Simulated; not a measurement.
# Mg2Te2Ba, PBE: a self-consistent calculation at fixed positions

Program: an electronic-structure code (development build), plane waves with its own PAW datasets. The cell is a known structure type with other elements put in, at an estimated volume. It was generated, and needn't be a real material.

## Input

Lengths are in Å, energies in eV and positions fractional. Keys for the starting density, mixing and convergence are left out.

```yaml
crystal:
  lattice:
    - [2.475918, 4.288414, 0.0]
    - [-2.475918, 4.288414, 0.0]
    - [0.0, 0.0, 8.408776]
  atoms:
    - { symbol: Mg, position: [0.3333, 0.3334, 0.6247] }
    - { symbol: Mg, position: [0.6667, 0.6666, 0.3753] }
    - { symbol: Te, position: [0.3333, 0.3334, 0.268] }
    - { symbol: Te, position: [0.6667, 0.6666, 0.732] }
    - { symbol: Ba, position: [0.0, 0.0, 0.0] }
kpoints:
  mp_grid: { grid: [4, 4, 2], shift: [0.0, 0.0, 0.5] }
magnetization:
  spin_polarized: false
scf:
  occupations: { method: fermi_dirac, width: 0.0308 }
  lower_state_search: "off"
hamiltonian:
  pseudopotentials: { kind: paw }
  xc: pbe
basis:
  ecutwfc: 420
```

## Result

- Free energy: -23760.6860 eV per cell, -4752.1372 eV per atom (its zero depends on the PAW datasets)
- Energy extrapolated to zero smearing: -23760.6761 eV per cell
- Valence electrons: 62
- k-points at the start of the run: 10
- Spin: not polarised

Electrons near each atom are the smooth valence density's integral over a sphere (radii in Å: Mg 1.40, Te 1.40, Ba 1.40). The spheres may overlap, only waves up to 11 Å⁻¹ are summed, and the values aren't ionic charges.

| Atom | Electrons |
|---|---|
| Mg 1 | 8.77 |
| Mg 2 | 8.77 |
| Te 3 | 14.13 |
| Te 4 | 14.13 |
| Ba 5 | 7.36 |

Long-wave Fourier components of the smooth valence density, as its integral over the cell times exp(-iG·r), in electrons:

| h k l | d, Å | Re | Im |
|---|---|---|---|
| 0 0 1 | 8.409 | -8.15 | 0.00 |
| 0 1 0 | 4.288 | -14.6 | 0.00 |
| 1 0 0 | 4.288 | -14.6 | 0.00 |
| 1 1 0 | 4.288 | -14.6 | 0.00 |
| 0 0 2 | 4.204 | -17.9 | 0.00 |
| 0 1 1 | 3.820 | 1.72 | 0.00 |
| 0 1 -1 | 3.820 | 21.5 | 0.00 |
| 1 0 1 | 3.820 | 1.70 | 0.00 |
| 1 0 -1 | 3.820 | 21.5 | 0.00 |
| 1 1 1 | 3.820 | 21.5 | 0.00 |
| 1 1 -1 | 3.820 | 1.70 | 0.00 |
| 0 1 2 | 3.002 | 4.06 | 0.00 |
| 0 1 -2 | 3.002 | 21.0 | 0.00 |
| 1 0 2 | 3.002 | 4.05 | 0.00 |

This state isn't known to be the ground state.
